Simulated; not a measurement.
# Pd2Sb2Yb2, PBE: a self-consistent calculation at fixed positions

Program: an electronic-structure code (development build), plane waves with its own PAW datasets. The cell is strained, with displaced atoms. It was generated, and needn't be a real material.

## Input

Lengths are in Å, energies in eV and positions fractional. Keys for the starting density, mixing and convergence are left out.

```yaml
crystal:
  lattice:
    - [-3.23104, -0.016793, 3.221501]
    - [3.214031, -0.045815, 3.204493]
    - [-0.029022, 6.462648, -0.062608]
  atoms:
    - { symbol: Pd, position: [0.024254, 0.996347, 0.992984] }
    - { symbol: Pd, position: [0.483889, 0.510888, 0.491592] }
    - { symbol: Sb, position: [0.014009, 0.987683, 0.504796] }
    - { symbol: Sb, position: [0.506578, 0.498893, 0.008529] }
    - { symbol: Yb, position: [0.001851, 0.490087, 0.242507] }
    - { symbol: Yb, position: [0.511101, 0.992736, 0.740708] }
kpoints:
  mp_grid: { grid: [4, 4, 3], shift: [0.0, 0.0, 0.0] }
magnetization:
  spin_polarized: false
scf:
  occupations: { method: fermi_dirac, width: 0.0536 }
  lower_state_search: "off"
hamiltonian:
  pseudopotentials: { kind: paw }
  xc: pbe
basis:
  ecutwfc: 420
```

## Result

- Free energy: -54505.0999 eV per cell, -9084.1833 eV per atom (its zero depends on the PAW datasets)
- Energy extrapolated to zero smearing: -54505.0544 eV per cell
- Valence electrons: 114
- k-points at the start of the run: 26
- Spin: not polarised

Electrons near each atom are the smooth valence density's integral over a sphere (radii in Å: Pd 1.40, Sb 1.40, Yb 1.40). The spheres may overlap, only waves up to 11 Å⁻¹ are summed, and the values aren't ionic charges.

| Atom | Electrons |
|---|---|
| Pd 1 | 17.28 |
| Pd 2 | 17.30 |
| Sb 3 | 13.31 |
| Sb 4 | 13.30 |
| Yb 5 | 22.42 |
| Yb 6 | 22.40 |

Long-wave Fourier components of the smooth valence density, as its integral over the cell times exp(-iG·r), in electrons:

| h k l | d, Å | Re | Im |
|---|---|---|---|
| 0 0 1 | 6.462 | -0.25 | -0.47 |
| 1 0 0 | 4.562 | -0.08 | -3.13 |
| 0 1 0 | 4.538 | 0.01 | 1.84 |
| 0 1 -1 | 3.749 | 6.12 | -40.5 |
| 1 0 -1 | 3.740 | 9.28 | 35.1 |
| 1 0 1 | 3.714 | 6.43 | -33.8 |
| 0 1 1 | 3.679 | 2.18 | 36.9 |
| 0 0 2 | 3.231 | 9.23 | -2.81 |
| 1 -1 0 | 3.222 | 8.78 | 1.18 |
| 1 1 0 | 3.212 | 9.00 | -2.07 |
| 1 1 -1 | 2.899 | 1.20 | -1.80 |
| 1 -1 1 | 2.894 | -0.18 | -3.19 |
| 1 -1 -1 | 2.873 | 0.72 | -2.71 |
| 1 1 1 | 2.854 | -1.01 | -2.39 |

This state isn't known to be the ground state.
